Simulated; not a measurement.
# Cu2ZnSnPdS3, PBEsol +U with spin-orbit coupling: a self-consistent calculation at fixed positions

Program: an electronic-structure code (development build), plane waves with its own PAW datasets. The cell is a crystal's, with a point defect. It was generated, and needn't be a real material.

## Input

Lengths are in Å, energies in eV and positions fractional. Keys for the starting density, mixing and convergence are left out.

```yaml
crystal:
  lattice:
    - [0.058488, 5.373369, 0.172255]
    - [5.372495, 0.058488, -0.08952]
    - [2.804857, 2.543971, -5.194321]
  atoms:
    - { symbol: Cu, position: [0.002165, 0.999762, 0.003968], spin: 1, spin_axis: [0.43635, 0.39576, -0.80807] }
    - { symbol: Cu, position: [0.746308, 0.252673, 0.511047], spin: 1, spin_axis: [0.43635, 0.39576, -0.80807] }
    - { symbol: Zn, position: [0.248113, 0.746255, 0.506053] }
    - { symbol: Sn, position: [0.511442, 0.500035, 0.993297] }
    - { symbol: Pd, position: [0.384383, 0.877557, 0.742358], spin: 1, spin_axis: [0.43635, 0.39576, -0.80807] }
    - { symbol: S, position: [0.120173, 0.111332, 0.24937] }
    - { symbol: S, position: [0.890709, 0.376527, 0.744842] }
    - { symbol: S, position: [0.63673, 0.638771, 0.242395] }
kpoints:
  mp_grid: { grid: [4, 4, 4], shift: [0.0, 0.0, 0.5] }
magnetization:
  noncollinear: true
  spin_orbit: true
scf:
  occupations: { method: fermi_dirac, width: 0.1365 }
hamiltonian:
  pseudopotentials: { kind: paw_fr }
  xc: pbesol
  hubbard:
    projectors: all-electron-ortho-atomic
    sites: [{ species: Cu, l: d, u_eff: 5.34 }]
total_charge: -2
basis:
  ecutwfc: 420
```

## Result

- Free energy: -31952.5887 eV per cell, -3994.0736 eV per atom (its zero depends on the PAW datasets)
- Energy extrapolated to zero smearing: -31952.4979 eV per cell
- Valence electrons: 102
- k-points at the start of the run: 64
- Spin: spinor wavefunctions, with every site's spin moment under 0.01 μB

Electrons near each atom are the smooth valence density's integral over a sphere (radii in Å: Cu 1.40, Zn 1.40, Sn 1.40, Pd 1.40, S 1.32). The spheres may overlap, only waves up to 11 Å⁻¹ are summed, and the values aren't ionic charges.

| Atom | Electrons |
|---|---|
| Cu 1 | 19.12 |
| Cu 2 | 19.00 |
| Zn 3 | 11.89 |
| Sn 4 | 12.93 |
| Pd 5 | 17.88 |
| S 6 | 5.62 |
| S 7 | 5.68 |
| S 8 | 5.62 |

Eigenvalues of the Hubbard occupation matrices (spin and orbital together):

- Cu 1 3d: 0.98 0.98 0.98 0.98 0.99 0.99 0.99 0.99 0.99 0.99
- Cu 2 3d: 0.98 0.98 0.99 0.99 0.99 0.99 0.99 0.99 0.99 0.99

Long-wave Fourier components of the smooth valence density, as its integral over the cell times exp(-iG·r), in electrons:

| h k l | d, Å | Re | Im |
|---|---|---|---|
| 0 0 1 | 5.225 | 0.25 | 12.6 |
| 1 0 0 | 4.904 | -1.88 | 0.32 |
| 0 1 1 | 4.845 | -0.17 | 12.8 |
| 0 1 0 | 4.710 | 13.8 | 1.28 |
| 1 0 1 | 4.650 | 13.4 | -14.8 |
| 1 1 1 | 3.840 | 10.4 | -0.48 |
| 1 -1 0 | 3.751 | -9.76 | -0.63 |
| 1 -1 -1 | 3.154 | 48.6 | 21.7 |
| 1 1 0 | 3.127 | 45.5 | -20.8 |
| 1 1 2 | 3.062 | 45.8 | 16.9 |
| 1 0 -1 | 3.013 | 1.47 | 2.21 |
| 0 1 2 | 2.970 | -1.20 | -14.5 |
| 1 -1 1 | 2.951 | 45.1 | -20.8 |
| 0 1 -1 | 2.877 | 11.7 | 0.62 |

This state isn't known to be the ground state.
